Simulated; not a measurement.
# YSi2Pd2, a composed functional: a self-consistent calculation at fixed positions

Program: an electronic-structure code (development build), plane waves with its own PAW datasets. The cell is a known structure type with other elements put in, at an estimated volume. It was generated, and needn't be a real material.

## Input

Lengths are in Å, energies in eV and positions fractional. Keys for the starting density, mixing and convergence are left out.

```yaml
crystal:
  lattice:
    - [0.0, 4.094466, 0.0]
    - [4.094466, 0.0, 0.0]
    - [2.047233, 2.047233, -4.828745]
  atoms:
    - { symbol: "Y", position: [0.0, 0.0, 0.0], spin: 0.0 }
    - { symbol: Si, position: [0.375, 0.375, 0.25], spin: 0.0 }
    - { symbol: Si, position: [0.625, 0.625, 0.75], spin: 0.0 }
    - { symbol: Pd, position: [0.75, 0.25, 0.5], spin: 1.0 }
    - { symbol: Pd, position: [0.25, 0.75, 0.5], spin: 1.0 }
kpoints:
  mp_grid: { grid: [3, 3, 2], shift: [0, 0, 0] }
magnetization:
  spin_polarized: true
scf:
  occupations: { method: fermi_dirac }
hamiltonian:
  pseudopotentials: { kind: paw }
  xc: { exchange: pbesol, correlation: pbesol, exx: { coeff: 0.099 } }
basis:
  ecutwfc: 420
```

## Result

The hybrid ran on the mesh above. Its free energy and density were then corrected to a 5×5×4 mesh, by adding the change that a PBEsol run showed between the two meshes.

- Free energy: -18883.4307 eV per cell, -3776.6861 eV per atom (its zero depends on the PAW datasets)
- Valence electrons: 55
- k-points at the start of the run: 8
- Spin: collinear, with every site's spin moment under 0.01 μB

Electrons near each atom are the smooth valence density's integral over a sphere (radii in Å: Y 1.40, Si 1.40, Pd 1.40). The spheres may overlap, only waves up to 11 Å⁻¹ are summed, and the values aren't ionic charges.

| Atom | Electrons |
|---|---|
| Y 1 | 8.86 |
| Si 2 | 3.89 |
| Si 3 | 3.89 |
| Pd 4 | 17.77 |
| Pd 5 | 17.77 |

Long-wave Fourier components of the smooth valence density, as its integral over the cell times exp(-iG·r), in electrons:

| h k l | d, Å | Re | Im |
|---|---|---|---|
| 0 0 1 | 4.829 | -22.2 | 0.00 |
| 0 1 0 | 3.770 | 4.03 | 0.00 |
| 0 1 1 | 3.770 | 4.03 | 0.00 |
| 1 0 0 | 3.770 | 4.03 | 0.00 |
| 1 0 1 | 3.770 | 4.03 | 0.00 |
| 1 1 1 | 2.895 | -15.7 | 0.00 |
| 1 -1 0 | 2.895 | -15.8 | 0.00 |
| 0 1 2 | 2.531 | 4.96 | 0.00 |
| 0 1 -1 | 2.531 | 4.96 | 0.00 |
| 1 0 2 | 2.531 | 4.96 | 0.00 |
| 1 0 -1 | 2.531 | 4.96 | 0.00 |
| 1 1 0 | 2.483 | 23.6 | 0.00 |
| 1 1 2 | 2.483 | 23.6 | 0.00 |
| 1 -1 1 | 2.483 | 23.6 | 0.00 |

This state isn't known to be the ground state.
